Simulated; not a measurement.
# La2Se6Pb2, a composed functional: a self-consistent calculation at fixed positions

Program: an electronic-structure code (development build), plane waves with its own PAW datasets. The cell is a known structure type with other elements put in, at an estimated volume. It was generated, and needn't be a real material.

## Input

Lengths are in Å, energies in eV and positions fractional. Keys for the starting density, mixing and convergence are left out.

```yaml
crystal:
  lattice:
    - [4.203524, 0.0, 0.0]
    - [2.101762, -6.775771, 0.0]
    - [0.0, 0.0, -10.279052]
  atoms:
    - { symbol: La, position: [0.74759, 0.50482, 0.75] }
    - { symbol: La, position: [0.25241, 0.49518, 0.25] }
    - { symbol: Se, position: [0.0831, 0.8338, 0.75] }
    - { symbol: Se, position: [0.9169, 0.1662, 0.25] }
    - { symbol: Pb, position: [0.0, 0.0, 0.0] }
    - { symbol: Pb, position: [0.0, 0.0, 0.5] }
    - { symbol: Se, position: [0.35719, 0.28562, 0.9393] }
    - { symbol: Se, position: [0.64281, 0.71438, 0.4393] }
    - { symbol: Se, position: [0.64281, 0.71438, 0.0607] }
    - { symbol: Se, position: [0.35719, 0.28562, 0.5607] }
kpoints:
  mp_grid: { grid: [5, 3, 2], shift: [0.5, 0.0, 0.0] }
magnetization:
  spin_polarized: false
scf:
  occupations: { method: gaussian, width: 0.0369 }
  lower_state_search: "off"
hamiltonian:
  pseudopotentials: { kind: paw }
  xc: { exchange: { b88: 0.42, slater: 0.58 }, correlation: lyp }
total_charge: -1
basis:
  ecutwfc: 420
```

## Result

- Free energy: -67998.0592 eV per cell, -6799.8059 eV per atom (its zero depends on the PAW datasets)
- Energy extrapolated to zero smearing: -67998.0551 eV per cell
- Valence electrons: 147
- k-points at the start of the run: 16
- Spin: not polarised

Electrons near each atom are the smooth valence density's integral over a sphere (radii in Å: La 1.40, Se 1.40, Pb 1.40). The spheres may overlap, only waves up to 11 Å⁻¹ are summed, and the values aren't ionic charges.

| Atom | Electrons |
|---|---|
| La 1 | 8.13 |
| La 2 | 8.13 |
| Se 3 | 15.08 |
| Se 4 | 15.08 |
| Pb 5 | 12.00 |
| Pb 6 | 12.00 |
| Se 7 | 15.02 |
| Se 8 | 15.02 |
| Se 9 | 15.02 |
| Se 10 | 15.02 |

Long-wave Fourier components of the smooth valence density, as its integral over the cell times exp(-iG·r), in electrons:

| h k l | d, Å | Re | Im |
|---|---|---|---|
| 0 1 0 | 6.776 | 8.57 | 0.00 |
| 0 1 1 | 5.657 | -4.45 | 0.00 |
| 0 1 -1 | 5.657 | 4.45 | 0.00 |
| 0 0 2 | 5.139 | 19.5 | 0.00 |
| 0 1 2 | 4.095 | 9.94 | 0.00 |
| 0 1 -2 | 4.095 | 9.94 | 0.00 |
| 1 0 0 | 4.015 | 8.91 | 0.00 |
| 1 1 0 | 4.015 | 8.91 | 0.00 |
| 1 0 1 | 3.740 | 16.0 | 0.00 |
| 1 0 -1 | 3.740 | -16.0 | 0.00 |
| 1 1 1 | 3.740 | -16.0 | 0.00 |
| 1 1 -1 | 3.740 | 16.0 | 0.00 |
| 0 2 0 | 3.388 | -27.7 | 0.00 |
| 0 2 1 | 3.218 | -26.6 | 0.00 |

This state isn't known to be the ground state.
